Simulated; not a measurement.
# Ni8Mg4, r2SCAN: a self-consistent calculation at fixed positions

Program: an electronic-structure code (development build), plane waves with its own PAW datasets. The cell is a known structure type with other elements put in, then strained and with its atoms displaced. It was generated, and needn't be a real material.

## Input

Lengths are in Å, energies in eV and positions fractional. Keys for the starting density, mixing and convergence are left out.

```yaml
crystal:
  lattice:
    - [4.839472, -0.004324, 0.001871]
    - [-2.42348, 4.192913, 0.001588]
    - [0.003034, 0.004727, 7.839911]
  atoms:
    - { symbol: Ni, position: [0.972844, 0.966829, 0.995486] }
    - { symbol: Ni, position: [0.965144, 0.00626, 0.497748] }
    - { symbol: Ni, position: [0.802546, 0.662616, 0.249016] }
    - { symbol: Ni, position: [0.189418, 0.846904, 0.735434] }
    - { symbol: Ni, position: [0.339049, 0.166714, 0.265625] }
    - { symbol: Ni, position: [0.174137, 0.351549, 0.740633] }
    - { symbol: Ni, position: [0.82617, 0.163202, 0.282186] }
    - { symbol: Ni, position: [0.670719, 0.828972, 0.74806] }
    - { symbol: Mg, position: [0.301524, 0.682357, 0.083634] }
    - { symbol: Mg, position: [0.680518, 0.357565, 0.559721] }
    - { symbol: Mg, position: [0.365504, 0.71107, 0.446825] }
    - { symbol: Mg, position: [0.679428, 0.335679, 0.923936] }
kpoints:
  mp_grid: { grid: [4, 4, 3], shift: [0.5, 0.0, 0.0] }
magnetization:
  spin_polarized: false
scf:
  occupations: { method: gaussian, width: 0.024 }
  lower_state_search: "off"
hamiltonian:
  pseudopotentials: { kind: paw }
  xc: r2scan
basis:
  ecutwfc: 500
```

## Result

- Free energy: -54468.7169 eV per cell, -4539.0597 eV per atom (its zero depends on the PAW datasets)
- Energy extrapolated to zero smearing: -54468.7153 eV per cell
- Valence electrons: 184
- k-points at the start of the run: 24
- Spin: not polarised

Electrons near each atom are the smooth valence density's integral over a sphere (radii in Å: Ni 1.38, Mg 1.40). The spheres may overlap, only waves up to 11 Å⁻¹ are summed, and the values aren't ionic charges.

| Atom | Electrons |
|---|---|
| Ni 1 | 17.76 |
| Ni 2 | 18.13 |
| Ni 3 | 17.92 |
| Ni 4 | 17.87 |
| Ni 5 | 17.84 |
| Ni 6 | 17.84 |
| Ni 7 | 18.05 |
| Ni 8 | 17.95 |
| Mg 9 | 9.06 |
| Mg 10 | 9.18 |
| Mg 11 | 9.26 |
| Mg 12 | 9.02 |

Long-wave Fourier components of the smooth valence density, as the integral over the cell of the density times exp(-iG·r), in electrons:

| h k l | d, Å | Re | Im |
|---|---|---|---|
| 0 0 1 | 7.840 | -8.99 | 0.55 |
| 1 -1 0 | 4.194 | 27.6 | 3.11 |
| 0 1 0 | 4.191 | 30.8 | 5.04 |
| 1 0 0 | 4.188 | 24.9 | 7.68 |
| 0 0 2 | 3.920 | -38.3 | 4.22 |
| 1 -1 1 | 3.698 | -14.9 | -7.34 |
| 1 -1 -1 | 3.698 | 15.5 | -5.20 |
| 0 1 1 | 3.698 | -17.7 | 4.02 |
| 1 0 1 | 3.696 | 18.6 | 0.59 |
| 0 1 -1 | 3.694 | 11.7 | 7.42 |
| 1 0 -1 | 3.692 | -15.4 | -3.33 |
| 0 1 2 | 2.865 | 16.8 | 8.01 |
| 1 -1 2 | 2.864 | 0.26 | 2.01 |
| 1 -1 -2 | 2.864 | 3.68 | 0.21 |

This state isn't known to be the ground state. Spin polarisation was switched off, and a magnetic state may lie much lower.
